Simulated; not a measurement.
# YbIn5Co, PBE +U: a self-consistent calculation at fixed positions

Program: an electronic-structure code (development build), plane waves with its own PAW datasets. The cell matches entry 1536992 of the Crystallography Open Database, at 1.042 times its volume per atom.

## Input

Lengths are in Å, energies in eV and positions fractional. Keys for the starting density, mixing and convergence are left out.

```yaml
crystal:
  lattice:
    - [4.62156098, 0.0, 0.0]
    - [0.0, 4.62156098, 0.0]
    - [0.0, 0.0, 7.5349995]
  atoms:
    - { symbol: Yb, position: [0.0, 0.0, 0.0] }
    - { symbol: In, position: [0.5, 0.5, 0.0] }
    - { symbol: In, position: [0.5, 0.0, 0.30469] }
    - { symbol: In, position: [0.0, 0.5, 0.30469] }
    - { symbol: In, position: [0.5, 0.0, 0.69531] }
    - { symbol: In, position: [0.0, 0.5, 0.69531] }
    - { symbol: Co, position: [0.0, 0.0, 0.5] }
kpoints:
  mp_grid: { grid: [4, 4, 3], shift: [0.5, 0.5, 0.0] }
magnetization:
  spin_polarized: true
scf:
  occupations: { method: cold, width: 0.0105 }
hamiltonian:
  pseudopotentials: { kind: paw }
  xc: pbe
  hubbard:
    projectors: atomic
    sites:
      - { species: Co, l: d, u_eff: 1.54 }
      - { species: Yb, l: f, u_eff: 5.3 }
basis:
  ecutwfc: 420
```

## Result

- Free energy: -46910.5765 eV per cell, -6701.5109 eV per atom (its zero depends on the PAW datasets)
- Energy extrapolated to zero smearing: -46910.5765 eV per cell
- Valence electrons: 106
- k-points at the start of the run: 6
- Spin: collinear, with every site's spin moment under 0.01 μB

Electrons near each atom are the smooth valence density's integral over a sphere (radii in Å: Yb 1.40, In 1.40, Co 1.39). The spheres may overlap, only waves up to 11 Å⁻¹ are summed, and the values aren't ionic charges.

| Atom | Electrons |
|---|---|
| Yb 1 | 22.16 |
| In 2 | 11.49 |
| In 3 | 11.49 |
| In 4 | 11.49 |
| In 5 | 11.49 |
| In 6 | 11.49 |
| Co 7 | 16.60 |

Long-wave Fourier components of the smooth valence density, as its integral over the cell times exp(-iG·r), in electrons:

| h k l | d, Å | Re | Im |
|---|---|---|---|
| 0 0 1 | 7.535 | 2.05 | 0.00 |
| 0 1 0 | 4.622 | 24.9 | 0.00 |
| 1 0 0 | 4.622 | 24.9 | 0.00 |
| 0 1 1 | 3.940 | -4.63 | 0.00 |
| 0 1 -1 | 3.940 | -4.63 | 0.00 |
| 1 0 1 | 3.940 | -4.63 | 0.00 |
| 1 0 -1 | 3.940 | -4.63 | 0.00 |
| 0 0 2 | 3.768 | 13.8 | 0.00 |
| 1 1 0 | 3.268 | 6.09 | 0.00 |
| 1 -1 0 | 3.268 | 6.09 | 0.00 |
| 1 1 1 | 2.998 | 21.5 | 0.00 |
| 1 1 -1 | 2.998 | 21.5 | 0.00 |
| 1 -1 1 | 2.998 | 21.5 | 0.00 |
| 1 -1 -1 | 2.998 | 21.5 | 0.00 |

This state isn't known to be the ground state.
